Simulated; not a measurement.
# Sr2GaTaO6, CAM-B3LYP: a self-consistent calculation at fixed positions

Program: an electronic-structure code (development build), plane waves with its own PAW datasets. The cell is strained, with displaced atoms. It was generated, and needn't be a real material.

## Input

Lengths are in Å, energies in eV and positions fractional. Keys for the starting density, mixing and convergence are left out.

```yaml
crystal:
  lattice:
    - [0.056213, 5.579019, -0.005618]
    - [5.614806, 0.056213, -0.058717]
    - [2.877082, 2.821594, -3.984329]
  atoms:
    - { symbol: Sr, position: [0.74399, 0.254619, 0.49686] }
    - { symbol: Sr, position: [0.264614, 0.765649, 0.478228] }
    - { symbol: Ga, position: [0.00206, 0.999167, 0.008854] }
    - { symbol: Ta, position: [0.520076, 0.518056, 0.974462] }
    - { symbol: O, position: [0.250389, 0.253468, 0.491745] }
    - { symbol: O, position: [0.767206, 0.753539, 0.491698] }
    - { symbol: O, position: [0.241408, 0.260549, 0.992796] }
    - { symbol: O, position: [0.265239, 0.767259, 0.000118] }
    - { symbol: O, position: [0.77795, 0.740117, 0.991832] }
    - { symbol: O, position: [0.727858, 0.23759, 0.997696] }
kpoints:
  mp_grid: { grid: [2, 2, 3], shift: [0, 0, 0] }
magnetization:
  spin_polarized: false
scf:
  occupations: { method: methfessel_paxton, width: 0.0128 }
hamiltonian:
  pseudopotentials: { kind: paw }
  xc: cam_b3lyp
basis:
  ecutwfc: 420
```

## Result

The hybrid ran on the mesh above. Its free energy and density were then corrected to a 4×4×5 mesh, by adding the change that a BLYP run showed between the two meshes.

- Free energy: -24300.4212 eV per cell, -2430.0421 eV per atom (its zero depends on the PAW datasets)
- Valence electrons: 82
- k-points at the start of the run: 8
- Spin: not polarised

Electrons near each atom are the smooth valence density's integral over a sphere (radii in Å: Sr 1.40, Ga 1.40, Ta 1.40, O 0.95). The spheres may overlap, only waves up to 11 Å⁻¹ are summed, and the values aren't ionic charges.

| Atom | Electrons |
|---|---|
| Sr 1 | 8.00 |
| Sr 2 | 8.01 |
| Ga 3 | 12.93 |
| Ta 4 | 11.88 |
| O 5 | 5.78 |
| O 6 | 5.86 |
| O 7 | 5.79 |
| O 8 | 5.82 |
| O 9 | 5.80 |
| O 10 | 5.84 |

Long-wave Fourier components of the smooth valence density, as its integral over the cell times exp(-iG·r), in electrons:

| h k l | d, Å | Re | Im |
|---|---|---|---|
| 0 1 1 | 4.622 | 2.24 | -0.94 |
| 1 0 1 | 4.561 | 0.93 | -1.04 |
| 1 0 0 | 4.554 | 1.33 | 0.78 |
| 0 1 0 | 4.532 | 2.44 | 0.94 |
| 1 1 1 | 3.997 | 16.3 | -1.13 |
| 0 0 1 | 3.951 | 16.5 | -0.17 |
| 1 -1 0 | 3.917 | 16.4 | -2.07 |
| 1 1 2 | 2.833 | 14.1 | -0.35 |
| 0 2 1 | 2.807 | 14.5 | -1.32 |
| 1 -1 -1 | 2.801 | 14.0 | -1.48 |
| 2 0 1 | 2.789 | 14.6 | -1.36 |
| 1 1 0 | 2.788 | 13.8 | -0.96 |
| 1 -1 1 | 2.764 | 13.8 | 0.55 |
| 1 2 2 | 2.421 | 5.41 | -0.75 |

This state isn't known to be the ground state.
